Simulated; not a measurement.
# TaS2Pb, a composed functional: a self-consistent calculation at fixed positions

Program: an electronic-structure code (development build), plane waves with its own PAW datasets. The cell is a known structure type with other elements put in, at an estimated volume. It was generated, and needn't be a real material.

## Input

Lengths are in Å, energies in eV and positions fractional. Keys for the starting density, mixing and convergence are left out.

```yaml
crystal:
  lattice:
    - [3.343873, 0.0, 0.0]
    - [-1.671937, 2.895882, 0.0]
    - [0.0, 0.0, 9.088726]
  atoms:
    - { symbol: Ta, position: [0.3333, 0.6667, 0.5] }
    - { symbol: S, position: [0.0, 0.0, 0.31] }
    - { symbol: S, position: [0.0, 0.0, 0.69] }
    - { symbol: Pb, position: [0.0, 0.0, 0.0] }
kpoints:
  mp_grid: { grid: [6, 6, 2], shift: [0.0, 0.0, 0.5] }
magnetization:
  spin_polarized: false
scf:
  occupations: { method: fermi_dirac }
  lower_state_search: "off"
hamiltonian:
  pseudopotentials: { kind: paw }
  xc: { exchange: { rpbe: 0.69, rpw86: 0.31 }, correlation: pbe }
basis:
  ecutwfc: 420
```

## Result

- Free energy: -23727.1030 eV per cell, -5931.7757 eV per atom (its zero depends on the PAW datasets)
- Energy extrapolated to zero smearing: -23727.0706 eV per cell
- Valence electrons: 39
- k-points at the start of the run: 13
- Spin: not polarised

Electrons near each atom are the smooth valence density's integral over a sphere (radii in Å: Ta 1.40, S 1.32, Pb 1.40). The spheres may overlap, only waves up to 11 Å⁻¹ are summed, and the values aren't ionic charges.

| Atom | Electrons |
|---|---|
| Ta 1 | 11.05 |
| S 2 | 5.41 |
| S 3 | 5.41 |
| Pb 4 | 11.98 |

Long-wave Fourier components of the smooth valence density, as the integral over the cell of the density times exp(-iG·r), in electrons:

| h k l | d, Å | Re | Im |
|---|---|---|---|
| 0 0 1 | 9.089 | -3.10 | 0.00 |
| 0 0 2 | 4.544 | 13.4 | 0.00 |
| 0 0 3 | 3.030 | 5.99 | 0.00 |
| 0 1 0 | 2.896 | 8.95 | 5.38 |
| 1 0 0 | 2.896 | 8.95 | -5.38 |
| 1 -1 0 | 2.896 | 8.95 | 5.38 |
| 0 1 1 | 2.759 | 8.06 | -5.04 |
| 0 1 -1 | 2.759 | 8.06 | -5.04 |
| 1 0 1 | 2.759 | 8.06 | 5.04 |
| 1 0 -1 | 2.759 | 8.06 | 5.04 |
| 1 -1 1 | 2.759 | 8.07 | -5.04 |
| 1 -1 -1 | 2.759 | 8.07 | -5.04 |
| 0 1 2 | 2.442 | 0.94 | 4.20 |
| 0 1 -2 | 2.442 | 0.94 | 4.20 |

This state isn't known to be the ground state.
